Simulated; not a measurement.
# Se2I6Ca2, PBE: a self-consistent calculation at fixed positions

Program: an electronic-structure code (development build), plane waves with its own PAW datasets. The cell is a known structure type with other elements put in, then strained and with its atoms displaced. It was generated, and needn't be a real material.

## Input

Lengths are in Å, energies in eV and positions fractional. Keys for the starting density, mixing and convergence are left out.

```yaml
crystal:
  lattice:
    - [-0.000879, 8.023234, -0.041824]
    - [8.043485, -0.000879, -0.051079]
    - [4.058583, 4.041702, -5.750291]
  atoms:
    - { symbol: Se, position: [0.990248, 0.003335, 0.001893] }
    - { symbol: Se, position: [0.506709, 0.509616, 0.993729] }
    - { symbol: I, position: [0.219619, 0.224384, 0.010394] }
    - { symbol: I, position: [0.217656, 0.772621, 0.008209] }
    - { symbol: I, position: [0.782632, 0.77257, 0.987946] }
    - { symbol: I, position: [0.770918, 0.230474, 0.99905] }
    - { symbol: I, position: [0.726003, 0.707639, 0.561216] }
    - { symbol: I, position: [0.291395, 0.295172, 0.431126] }
    - { symbol: Ca, position: [0.745908, 0.245547, 0.518945] }
    - { symbol: Ca, position: [0.244488, 0.730998, 0.507144] }
kpoints:
  mp_grid: { grid: [3, 3, 3], shift: [0.5, 0.5, 0.0] }
magnetization:
  spin_polarized: false
scf:
  occupations: { method: fermi_dirac }
  lower_state_search: "off"
hamiltonian:
  pseudopotentials: { kind: paw }
  xc: pbe
basis:
  ecutwfc: 420
```

## Result

- Free energy: -59650.9819 eV per cell, -5965.0982 eV per atom (its zero depends on the PAW datasets)
- Energy extrapolated to zero smearing: -59650.9328 eV per cell
- Valence electrons: 154
- k-points at the start of the run: 14
- Spin: not polarised

Electrons near each atom are the smooth valence density's integral over a sphere (radii in Å: Se 1.40, I 1.40, Ca 1.40). The spheres may overlap, only waves up to 11 Å⁻¹ are summed, and the values aren't ionic charges.

| Atom | Electrons |
|---|---|
| Se 1 | 15.24 |
| Se 2 | 15.18 |
| I 3 | 15.12 |
| I 4 | 15.13 |
| I 5 | 15.12 |
| I 6 | 15.13 |
| I 7 | 15.16 |
| I 8 | 15.15 |
| Ca 9 | 8.14 |
| Ca 10 | 8.13 |

Long-wave Fourier components of the smooth valence density, as its integral over the cell times exp(-iG·r), in electrons:

| h k l | d, Å | Re | Im |
|---|---|---|---|
| 0 1 1 | 6.614 | 4.57 | -0.35 |
| 1 0 1 | 6.595 | 1.13 | 1.00 |
| 0 1 0 | 6.534 | -0.48 | 0.59 |
| 1 0 0 | 6.530 | 4.79 | 1.93 |
| 0 0 1 | 5.703 | 44.0 | 0.55 |
| 1 -1 0 | 5.681 | 42.9 | -0.95 |
| 1 1 1 | 5.679 | 42.8 | -2.10 |
| 1 1 2 | 4.058 | 15.4 | -1.32 |
| 1 -1 -1 | 4.028 | 16.2 | 0.94 |
| 1 -1 1 | 4.022 | 17.1 | -0.40 |
| 0 2 1 | 4.021 | 14.9 | -0.26 |
| 2 0 1 | 4.011 | 15.9 | -2.53 |
| 1 1 0 | 3.991 | 17.7 | 2.60 |
| 0 1 2 | 3.455 | 14.4 | -0.38 |

This state isn't known to be the ground state.
